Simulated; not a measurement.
# Si4Al3Sr6, a composed functional: a self-consistent calculation at fixed positions

Program: an electronic-structure code (development build), plane waves with its own PAW datasets. The cell is a crystal's, with a point defect. It was generated, and needn't be a real material.

## Input

Lengths are in Å, energies in eV and positions fractional. Keys for the starting density, mixing and convergence are left out.

```yaml
crystal:
  lattice:
    - [0.035914, 0.03401, 4.812242]
    - [8.403953, 0.138149, 0.060589]
    - [2.244185, 10.075059, -2.324042]
  atoms:
    - { symbol: Si, position: [0.350731, 0.336885, 0.728179] }
    - { symbol: Si, position: [0.352417, 0.810761, 0.717663] }
    - { symbol: Si, position: [0.640494, 0.170234, 0.269519] }
    - { symbol: Si, position: [0.653019, 0.679587, 0.271204] }
    - { symbol: Al, position: [0.446655, 0.030481, 0.872528] }
    - { symbol: Al, position: [0.597858, 0.455209, 0.128435] }
    - { symbol: Al, position: [0.556487, 0.980922, 0.123029] }
    - { symbol: Sr, position: [0.016478, 0.232353, 0.998904] }
    - { symbol: Sr, position: [0.029362, 0.719219, 0.020493] }
    - { symbol: Sr, position: [0.195655, 0.387886, 0.374452] }
    - { symbol: Sr, position: [0.170066, 0.916775, 0.37655] }
    - { symbol: Sr, position: [0.819241, 0.110342, 0.642286] }
    - { symbol: Sr, position: [0.812741, 0.572361, 0.652025] }
kpoints:
  mp_grid: { grid: [4, 3, 2], shift: [0.0, 0.0, 0.5] }
magnetization:
  spin_polarized: false
scf:
  occupations: { method: gaussian, width: 0.0862 }
  lower_state_search: "off"
hamiltonian:
  pseudopotentials: { kind: paw }
  xc: { exchange: { pbe: 0.67, rpbe: 0.33 }, correlation: lyp }
basis:
  ecutwfc: 420
```

## Result

- Free energy: -25445.6587 eV per cell, -1957.3584 eV per atom (its zero depends on the PAW datasets)
- Energy extrapolated to zero smearing: -25445.6458 eV per cell
- Valence electrons: 85
- k-points at the start of the run: 12
- Spin: not polarised

Electrons near each atom are the smooth valence density's integral over a sphere (radii in Å: Si 1.40, Al 1.40, Sr 1.40). The spheres may overlap, only waves up to 11 Å⁻¹ are summed, and the values aren't ionic charges.

| Atom | Electrons |
|---|---|
| Si 1 | 3.13 |
| Si 2 | 3.02 |
| Si 3 | 3.31 |
| Si 4 | 3.14 |
| Al 5 | 2.05 |
| Al 6 | 2.02 |
| Al 7 | 2.16 |
| Sr 8 | 8.04 |
| Sr 9 | 8.00 |
| Sr 10 | 8.01 |
| Sr 11 | 8.02 |
| Sr 12 | 8.03 |
| Sr 13 | 8.03 |

Long-wave Fourier components of the smooth valence density, as its integral over the cell times exp(-iG·r), in electrons:

| h k l | d, Å | Re | Im |
|---|---|---|---|
| 0 0 1 | 10.053 | -2.30 | -1.29 |
| 0 1 0 | 8.170 | 1.26 | -3.64 |
| 0 1 1 | 7.223 | 1.92 | 0.57 |
| 0 1 -1 | 5.718 | -0.76 | 1.49 |
| 0 0 2 | 5.026 | -0.40 | -3.47 |
| 0 1 2 | 4.815 | 2.68 | 3.00 |
| 1 0 0 | 4.694 | 14.3 | -1.03 |
| 1 0 -1 | 4.665 | 13.6 | -0.34 |
| 1 1 0 | 4.191 | -0.41 | -1.60 |
| 0 2 1 | 4.138 | -3.62 | -4.02 |
| 1 -1 -1 | 4.130 | -1.66 | 2.20 |
| 0 2 0 | 4.085 | -4.20 | -2.75 |
| 1 1 -1 | 3.977 | -3.67 | 0.25 |
| 1 -1 0 | 3.959 | -1.26 | -0.95 |

This state isn't known to be the ground state.
